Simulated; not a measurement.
# Ir4Co4Li2Hg2, LDA: a self-consistent calculation at fixed positions

Program: an electronic-structure code (development build), plane waves with its own PAW datasets. The cell is a stack of two films. It was generated, and needn't be a real material.

## Input

Lengths are in Å, energies in eV and positions fractional. Keys for the starting density, mixing and convergence are left out.

```yaml
crystal:
  lattice:
    - [3.024971, -0.055613, 0.006559]
    - [-0.055613, 3.042934, 0.023996]
    - [0.039015, 0.14274, 18.079485]
  atoms:
    - { symbol: Ir, position: [0.447194, 0.097991, 0.036367] }
    - { symbol: Ir, position: [0.482848, 0.059324, 0.16932] }
    - { symbol: Ir, position: [0.485177, 0.024765, 0.313224] }
    - { symbol: Ir, position: [0.539051, 0.050707, 0.445081] }
    - { symbol: Co, position: [0.031541, 0.584798, 0.105776] }
    - { symbol: Co, position: [0.888726, 0.575172, 0.242748] }
    - { symbol: Co, position: [0.976731, 0.545131, 0.364355] }
    - { symbol: Co, position: [0.952898, 0.553415, 0.504604] }
    - { symbol: Li, position: [0.780823, 0.694771, 0.728663] }
    - { symbol: Li, position: [0.754898, 0.55386, 0.946211] }
    - { symbol: Hg, position: [0.305321, 0.127359, 0.615586] }
    - { symbol: Hg, position: [0.200542, 0.154983, 0.837701] }
kpoints:
  mp_grid: { grid: [6, 6, 1], shift: [0.5, 0.0, 0.0] }
magnetization:
  spin_polarized: false
scf:
  occupations: { method: gaussian, width: 0.02 }
  lower_state_search: "off"
hamiltonian:
  pseudopotentials: { kind: paw }
  xc: lda
basis:
  ecutwfc: 420
```

## Result

- Free energy: -94348.8442 eV per cell, -7862.4037 eV per atom (its zero depends on the PAW datasets)
- Energy extrapolated to zero smearing: -94348.8431 eV per cell
- Valence electrons: 182
- k-points at the start of the run: 18
- Spin: not polarised

Electrons near each atom are the smooth valence density's integral over a sphere (radii in Å: Ir 1.40, Co 1.39, Li 1.40, Hg 1.40). The spheres may overlap, only waves up to 11 Å⁻¹ are summed, and the values aren't ionic charges.

| Atom | Electrons |
|---|---|
| Ir 1 | 16.19 |
| Ir 2 | 16.58 |
| Ir 3 | 16.79 |
| Ir 4 | 16.49 |
| Co 5 | 17.75 |
| Co 6 | 17.80 |
| Co 7 | 18.02 |
| Co 8 | 17.33 |
| Li 9 | 2.69 |
| Li 10 | 3.19 |
| Hg 11 | 18.64 |
| Hg 12 | 18.62 |

Long-wave Fourier components of the smooth valence density, as its integral over the cell times exp(-iG·r), in electrons:

| h k l | d, Å | Re | Im |
|---|---|---|---|
| 0 0 1 | 18.078 | -13.7 | -45.1 |
| 0 0 2 | 9.039 | 2.02 | -2.06 |
| 0 0 3 | 6.026 | -13.3 | -6.13 |
| 0 0 4 | 4.519 | -16.2 | -21.8 |
| 0 0 5 | 3.615 | 1.14 | -20.7 |
| 0 1 0 | 3.041 | 4.06 | -11.3 |
| 1 0 0 | 3.023 | 7.73 | -11.7 |
| 0 0 6 | 3.013 | 17.3 | 7.21 |
| 0 1 1 | 3.007 | 24.3 | 11.8 |
| 0 1 -1 | 2.991 | -12.0 | -18.5 |
| 1 0 1 | 2.984 | 15.7 | -10.4 |
| 1 0 -1 | 2.980 | -27.6 | -5.48 |
| 0 1 2 | 2.896 | -0.47 | -4.04 |
| 1 0 2 | 2.871 | -10.4 | 4.14 |

This state isn't known to be the ground state.
